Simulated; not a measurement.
# SF5CO, LDA: a self-consistent calculation at fixed positions

Program: an electronic-structure code (development build), plane waves with its own PAW datasets. The system is an isolated atom, molecule or cluster in a periodic box.

## Input

Lengths are in Å, energies in eV and positions fractional. Keys for the starting density, mixing and convergence are left out.

```yaml
crystal:
  lattice:
    - [12.536371, 0.0, 0.0]
    - [0.0, 13.22279, 0.0]
    - [0.0, 0.0, 12.273047]
  atoms:
    - { symbol: S, position: [0.501792561, 0.458265151, 0.493467064] }
    - { symbol: F, position: [0.497336066, 0.512863406, 0.389416429] }
    - { symbol: F, position: [0.618763174, 0.457838428, 0.490443695] }
    - { symbol: F, position: [0.507650988, 0.399612678, 0.598265206] }
    - { symbol: F, position: [0.381236826, 0.453746638, 0.501265691] }
    - { symbol: F, position: [0.502461922, 0.361446117, 0.434106079] }
    - { symbol: C, position: [0.50307641, 0.562442272, 0.563588427] }
    - { symbol: O, position: [0.504288492, 0.638553883, 0.610583571] }
kpoints:
  mp_grid: { grid: [1, 1, 1], shift: [0.0, 0.0, 0.0] }
magnetization:
  spin_polarized: false
scf:
  occupations: { method: fermi_dirac }
  lower_state_search: "off"
hamiltonian:
  pseudopotentials: { kind: paw }
  xc: lda
total_charge: 1
basis:
  ecutwfc: 420
```

## Result

- Free energy: -5620.6695 eV per cell, -702.5837 eV per atom (its zero depends on the PAW datasets)
- Energy extrapolated to zero smearing: -5620.6695 eV per cell
- Valence electrons: 50
- k-points at the start of the run: 1
- Spin: not polarised

Electrons near each atom are the smooth valence density's integral over a sphere (radii in Å: S 1.32, F 0.96, C 1.06, O 0.95). The spheres may overlap, only waves up to 11 Å⁻¹ are summed, and the values aren't ionic charges.

| Atom | Electrons |
|---|---|
| S 1 | 12.76 |
| F 2 | 6.92 |
| F 3 | 6.93 |
| F 4 | 6.89 |
| F 5 | 6.86 |
| F 6 | 6.95 |
| C 7 | 4.99 |
| O 8 | 5.81 |

Long-wave Fourier components of the smooth valence density, as its integral over the cell times exp(-iG·r), in electrons:

| h k l | d, Å | Re | Im |
|---|---|---|---|
| 0 1 0 | 13.223 | -42.2 | -8.22 |
| 1 0 0 | 12.536 | -45.3 | 0.59 |
| 0 0 1 | 12.273 | -43.8 | 1.28 |
| 1 1 0 | 9.098 | 37.8 | 6.63 |
| 1 -1 0 | 9.098 | 37.8 | -7.54 |
| 0 1 1 | 8.995 | 34.4 | 8.01 |
| 0 1 -1 | 8.995 | 40.0 | 8.22 |
| 1 0 1 | 8.770 | 39.2 | -1.81 |
| 1 0 -1 | 8.770 | 39.3 | 0.83 |
| 1 1 1 | 7.309 | -30.3 | -6.54 |
| 1 1 -1 | 7.309 | -35.7 | -6.69 |
| 1 -1 1 | 7.309 | -35.7 | 7.63 |
| 1 -1 -1 | 7.309 | -30.2 | 7.12 |
| 0 2 0 | 6.611 | 24.0 | 13.4 |

This state isn't known to be the ground state.
